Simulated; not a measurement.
# Ba2ReO6Cd, r2SCAN: a self-consistent calculation at fixed positions

Program: an electronic-structure code (development build), plane waves with its own PAW datasets. The cell is a known structure type with other elements put in, at an estimated volume. It was generated, and needn't be a real material.

## Input

Lengths are in Å, energies in eV and positions fractional. Keys for the starting density, mixing and convergence are left out.

```yaml
crystal:
  lattice:
    - [0.0, 4.15843771, 4.15843771]
    - [4.15843771, 0.0, 4.15843771]
    - [4.15843771, 4.15843771, 0.0]
  atoms:
    - { symbol: Ba, position: [0.25, 0.25, 0.25] }
    - { symbol: Ba, position: [0.75, 0.75, 0.75] }
    - { symbol: Re, position: [0.0, 0.0, 0.0] }
    - { symbol: O, position: [0.7575, 0.2425, 0.2425] }
    - { symbol: O, position: [0.2425, 0.7575, 0.2425] }
    - { symbol: O, position: [0.2425, 0.7575, 0.7575] }
    - { symbol: O, position: [0.7575, 0.2425, 0.7575] }
    - { symbol: O, position: [0.2425, 0.2425, 0.7575] }
    - { symbol: O, position: [0.7575, 0.7575, 0.2425] }
    - { symbol: Cd, position: [0.5, 0.5, 0.5] }
kpoints:
  mp_grid: { grid: [4, 4, 4], shift: [0.0, 0.0, 0.0] }
magnetization:
  spin_polarized: false
scf:
  occupations: { method: methfessel_paxton, width: 0.05 }
  lower_state_search: "off"
hamiltonian:
  pseudopotentials: { kind: paw }
  xc: r2scan
basis:
  ecutwfc: 500
```

## Result

- Free energy: -34495.8101 eV per cell, -3449.5810 eV per atom (its zero depends on the PAW datasets)
- Energy extrapolated to zero smearing: -34495.8099 eV per cell
- Valence electrons: 91
- k-points at the start of the run: 8
- Spin: not polarised

Electrons near each atom are the smooth valence density's integral over a sphere (radii in Å: Ba 1.40, Re 1.40, O 0.95, Cd 1.40). The spheres may overlap, only waves up to 11 Å⁻¹ are summed, and the values aren't ionic charges.

| Atom | Electrons |
|---|---|
| Ba 1 | 7.36 |
| Ba 2 | 7.36 |
| Re 3 | 13.88 |
| O 4 | 5.70 |
| O 5 | 5.70 |
| O 6 | 5.70 |
| O 7 | 5.70 |
| O 8 | 5.70 |
| O 9 | 5.70 |
| Cd 10 | 19.11 |

Long-wave Fourier components of the smooth valence density, as its integral over the cell times exp(-iG·r), in electrons:

| h k l | d, Å | Re | Im |
|---|---|---|---|
| 0 0 1 | 4.802 | -3.93 | 0.00 |
| 0 1 0 | 4.802 | -3.93 | 0.00 |
| 1 0 0 | 4.802 | -3.93 | 0.00 |
| 1 1 1 | 4.802 | -3.93 | 0.00 |
| 0 1 1 | 4.158 | 26.0 | 0.00 |
| 1 0 1 | 4.158 | 26.0 | 0.00 |
| 1 1 0 | 4.158 | 26.0 | 0.00 |
| 0 1 -1 | 2.941 | 18.8 | 0.00 |
| 1 0 -1 | 2.941 | 18.8 | 0.00 |
| 1 1 2 | 2.941 | 18.8 | 0.00 |
| 1 2 1 | 2.941 | 18.8 | 0.00 |
| 1 -1 0 | 2.941 | 18.8 | 0.00 |
| 2 1 1 | 2.941 | 18.8 | 0.00 |
| 1 1 -1 | 2.508 | -5.72 | 0.00 |

This state isn't known to be the ground state.
